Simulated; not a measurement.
# O8Cu2Re2, PBE: a self-consistent calculation at fixed positions

Program: an electronic-structure code (development build), plane waves with its own PAW datasets. The cell is a known structure type with other elements put in, then strained and with its atoms displaced. It was generated, and needn't be a real material.

## Input

Lengths are in Å, energies in eV and positions fractional. Keys for the starting density, mixing and convergence are left out.

```yaml
crystal:
  lattice:
    - [4.713474, 2.879882, -0.034658]
    - [4.709245, -2.872943, 0.016085]
    - [0.170593, 0.041173, -4.66112]
  atoms:
    - { symbol: O, position: [0.114436, 0.15105, 0.200761] }
    - { symbol: O, position: [0.86492, 0.883504, 0.781274] }
    - { symbol: Cu, position: [0.242505, 0.255076, 0.495511] }
    - { symbol: Cu, position: [0.763353, 0.740233, 0.523977] }
    - { symbol: O, position: [0.379717, 0.905952, 0.650859] }
    - { symbol: O, position: [0.09204, 0.622758, 0.309299] }
    - { symbol: O, position: [0.633468, 0.037691, 0.304383] }
    - { symbol: O, position: [0.909903, 0.382255, 0.722628] }
    - { symbol: O, position: [0.417668, 0.396541, 0.765116] }
    - { symbol: O, position: [0.581339, 0.595267, 0.235798] }
    - { symbol: Re, position: [0.76953, 0.246453, 0.033787] }
    - { symbol: Re, position: [0.252266, 0.74825, 0.019274] }
kpoints:
  mp_grid: { grid: [4, 4, 4], shift: [0.0, 0.5, 0.0] }
magnetization:
  spin_polarized: false
scf:
  occupations: { method: fermi_dirac }
  lower_state_search: "off"
hamiltonian:
  pseudopotentials: { kind: paw }
  xc: pbe
basis:
  ecutwfc: 420
```

## Result

- Free energy: -39515.7547 eV per cell, -3292.9796 eV per atom (its zero depends on the PAW datasets)
- Energy extrapolated to zero smearing: -39515.6557 eV per cell
- Valence electrons: 116
- k-points at the start of the run: 32
- Spin: not polarised

Electrons near each atom are the smooth valence density's integral over a sphere (radii in Å: O 0.95, Cu 1.40, Re 1.40). The spheres may overlap, only waves up to 11 Å⁻¹ are summed, and the values aren't ionic charges.

| Atom | Electrons |
|---|---|
| O 1 | 5.75 |
| O 2 | 5.69 |
| Cu 3 | 19.72 |
| Cu 4 | 20.31 |
| O 5 | 5.62 |
| O 6 | 5.73 |
| O 7 | 5.67 |
| O 8 | 5.71 |
| O 9 | 5.59 |
| O 10 | 5.73 |
| Re 11 | 14.04 |
| Re 12 | 13.86 |

Long-wave Fourier components of the smooth valence density, as its integral over the cell times exp(-iG·r), in electrons:

| h k l | d, Å | Re | Im |
|---|---|---|---|
| 1 0 0 | 4.910 | 3.20 | 0.58 |
| 0 1 0 | 4.907 | -1.05 | 0.83 |
| 1 1 0 | 4.708 | -13.4 | -1.27 |
| 0 0 1 | 4.660 | -15.2 | -1.78 |
| 1 0 1 | 3.441 | -1.74 | 1.06 |
| 0 1 1 | 3.388 | -1.40 | -2.69 |
| 1 1 1 | 3.378 | 48.2 | -4.67 |
| 0 1 -1 | 3.371 | 2.04 | -1.40 |
| 1 0 -1 | 3.322 | 3.57 | 0.89 |
| 1 1 -1 | 3.250 | 49.9 | 2.51 |
| 1 -1 0 | 2.876 | 13.6 | 3.33 |
| 2 1 0 | 2.756 | -7.15 | -0.65 |
| 1 2 0 | 2.754 | -8.41 | 1.46 |
| 1 -1 1 | 2.467 | -27.4 | 5.52 |

This state isn't known to be the ground state.
